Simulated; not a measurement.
# PdO2Ag2, PBE +U with spin-orbit coupling: a self-consistent calculation at fixed positions

Program: an electronic-structure code (development build), plane waves with its own PAW datasets. The cell is strained, with displaced atoms. It was generated, and needn't be a real material.

## Input

Lengths are in Å, energies in eV and positions fractional. Keys for the starting density, mixing and convergence are left out.

```yaml
crystal:
  lattice:
    - [0.026533, 3.040242, 0.000597]
    - [4.674573, 0.04018, 0.034454]
    - [2.313122, 1.539228, -5.071688]
  atoms:
    - { symbol: Pd, position: [0.99794, 0.005223, 0.015823], spin: 1, spin_axis: [0.39999, 0.26617, -0.87702] }
    - { symbol: O, position: [0.395899, 0.86851, 0.249927] }
    - { symbol: O, position: [0.611522, 0.148457, 0.717178] }
    - { symbol: Ag, position: [0.304942, 0.333856, 0.321095] }
    - { symbol: Ag, position: [0.656759, 0.641675, 0.729882] }
kpoints:
  mp_grid: { grid: [6, 4, 4], shift: [0.0, 0.0, 0.0] }
magnetization:
  noncollinear: true
  spin_orbit: true
scf:
  occupations: { method: methfessel_paxton, width: 0.0105 }
hamiltonian:
  pseudopotentials: { kind: paw_fr }
  xc: pbe
  hubbard:
    projectors: all-electron-ortho-atomic
    sites: [{ species: Pd, l: d, u_eff: 1.55 }]
basis:
  ecutwfc: 420
```

## Result

- Free energy: -23290.6046 eV per cell, -4658.1209 eV per atom (its zero depends on the PAW datasets)
- Energy extrapolated to zero smearing: -23290.6046 eV per cell
- Valence electrons: 68
- k-points at the start of the run: 96
- Spin: spinor wavefunctions, with every site's spin moment under 0.01 μB

Electrons near each atom are the smooth valence density's integral over a sphere (radii in Å: Pd 1.40, O 0.95, Ag 1.40). The spheres may overlap, only waves up to 11 Å⁻¹ are summed, and the values aren't ionic charges.

| Atom | Electrons |
|---|---|
| Pd 1 | 17.66 |
| O 2 | 5.64 |
| O 3 | 5.53 |
| Ag 4 | 17.88 |
| Ag 5 | 17.88 |

Eigenvalues of the Hubbard occupation matrices (spin and orbital together):

- Pd 1 4d: 0.51 0.51 0.89 0.89 0.98 0.98 0.99 0.99 0.99 0.99

Long-wave Fourier components of the smooth valence density, as its integral over the cell times exp(-iG·r), in electrons:

| h k l | d, Å | Re | Im |
|---|---|---|---|
| 0 0 1 | 5.089 | 4.98 | -0.15 |
| 0 1 0 | 4.271 | 3.45 | -2.17 |
| 0 1 1 | 4.224 | 2.11 | 0.10 |
| 1 0 0 | 2.913 | -6.39 | -1.06 |
| 1 0 1 | 2.913 | -11.4 | -0.61 |
| 0 1 -1 | 2.765 | 25.8 | 7.08 |
| 0 1 2 | 2.727 | 25.0 | -8.63 |
| 1 1 1 | 2.569 | 24.0 | -0.61 |
| 0 0 2 | 2.544 | -15.2 | 2.30 |
| 1 -1 0 | 2.528 | 24.1 | 1.18 |
| 0 2 1 | 2.337 | 36.3 | -1.61 |
| 1 1 0 | 2.301 | -0.49 | -2.07 |
| 1 1 2 | 2.285 | 8.84 | -1.56 |
| 1 -1 1 | 2.271 | 8.06 | 0.16 |

This state isn't known to be the ground state.
